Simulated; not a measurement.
# Ho2O8V2, r2SCAN: a self-consistent calculation at fixed positions

Program: an electronic-structure code (development build), plane waves with its own PAW datasets. The cell is strained, with displaced atoms. It was generated, and needn't be a real material.

## Input

Lengths are in Å, energies in eV and positions fractional. Keys for the starting density, mixing and convergence are left out.

```yaml
crystal:
  lattice:
    - [-3.56707581, 3.55758071, 3.15921174]
    - [3.56877535, -3.56867143, 3.17365961]
    - [3.55606295, 3.55765856, -3.17173982]
  atoms:
    - { symbol: Ho, position: [0.98409775, 0.9880073, 0.0127882] }
    - { symbol: Ho, position: [0.7543556, 0.24146796, 0.51108664] }
    - { symbol: O, position: [0.54519397, 0.35690704, 0.1880767] }
    - { symbol: O, position: [0.09942502, 0.41089822, 0.31428814] }
    - { symbol: O, position: [0.16255841, 0.34955066, 0.81814145] }
    - { symbol: O, position: [0.13048727, 0.81760178, 0.69742212] }
    - { symbol: O, position: [0.18838827, 0.88852827, 0.29408251] }
    - { symbol: O, position: [0.64275317, 0.46126407, 0.81964908] }
    - { symbol: O, position: [0.57321151, 0.88953942, 0.69043462] }
    - { symbol: O, position: [0.6494481, 0.83580176, 0.1935543] }
    - { symbol: V, position: [0.51154589, 0.51767208, 0.00463986] }
    - { symbol: V, position: [0.27343258, 0.7505334, 0.51077235] }
kpoints:
  mp_grid: { grid: [4, 4, 4], shift: [0.0, 0.5, 0.5] }
magnetization:
  spin_polarized: false
scf:
  occupations: { method: fermi_dirac }
  lower_state_search: standard
hamiltonian:
  pseudopotentials: { kind: paw }
  xc: r2scan
basis:
  ecutwfc: 500
```

## Result

- Free energy: -33050.8920 eV per cell, -2754.2410 eV per atom (its zero depends on the PAW datasets)
- Energy extrapolated to zero smearing: -33050.5230 eV per cell
- Valence electrons: 116
- k-points at the start of the run: 32
- Spin: not polarised

Electrons near each atom are the smooth valence density's integral over a sphere (radii in Å: Ho 1.40, O 0.95, V 1.40). The spheres may overlap, only waves up to 11 Å⁻¹ are summed, and the values aren't ionic charges.

| Atom | Electrons |
|---|---|
| Ho 1 | 18.79 |
| Ho 2 | 18.72 |
| O 3 | 5.76 |
| O 4 | 5.83 |
| O 5 | 5.80 |
| O 6 | 5.78 |
| O 7 | 5.73 |
| O 8 | 5.92 |
| O 9 | 6.12 |
| O 10 | 5.94 |
| V 11 | 16.44 |
| V 12 | 16.37 |

Long-wave Fourier components of the smooth valence density, as the integral over the cell of the density times exp(-iG·r), in electrons:

| h k l | d, Å | Re | Im |
|---|---|---|---|
| 1 -1 0 | 5.042 | 0.70 | 3.48 |
| 0 0 1 | 5.027 | 1.19 | -0.17 |
| 0 1 -1 | 4.739 | 1.02 | 5.69 |
| 0 1 0 | 4.735 | 4.32 | -0.36 |
| 1 0 -1 | 4.732 | 2.96 | 1.64 |
| 1 0 0 | 4.722 | 1.79 | 4.64 |
| 1 -1 -1 | 3.562 | 53.5 | 0.87 |
| 1 -1 1 | 3.558 | 52.6 | -6.10 |
| 1 1 -1 | 3.166 | -2.21 | 1.59 |
| 1 -2 0 | 2.851 | -1.75 | -1.73 |
| 1 -2 1 | 2.851 | -0.31 | -3.16 |
| 2 -1 -1 | 2.846 | -1.23 | 2.44 |
| 0 1 -2 | 2.844 | -1.42 | 4.21 |
| 1 0 -2 | 2.844 | -1.70 | 2.97 |

This state isn't known to be the ground state. Spin polarisation was switched off, and a magnetic state may lie much lower.
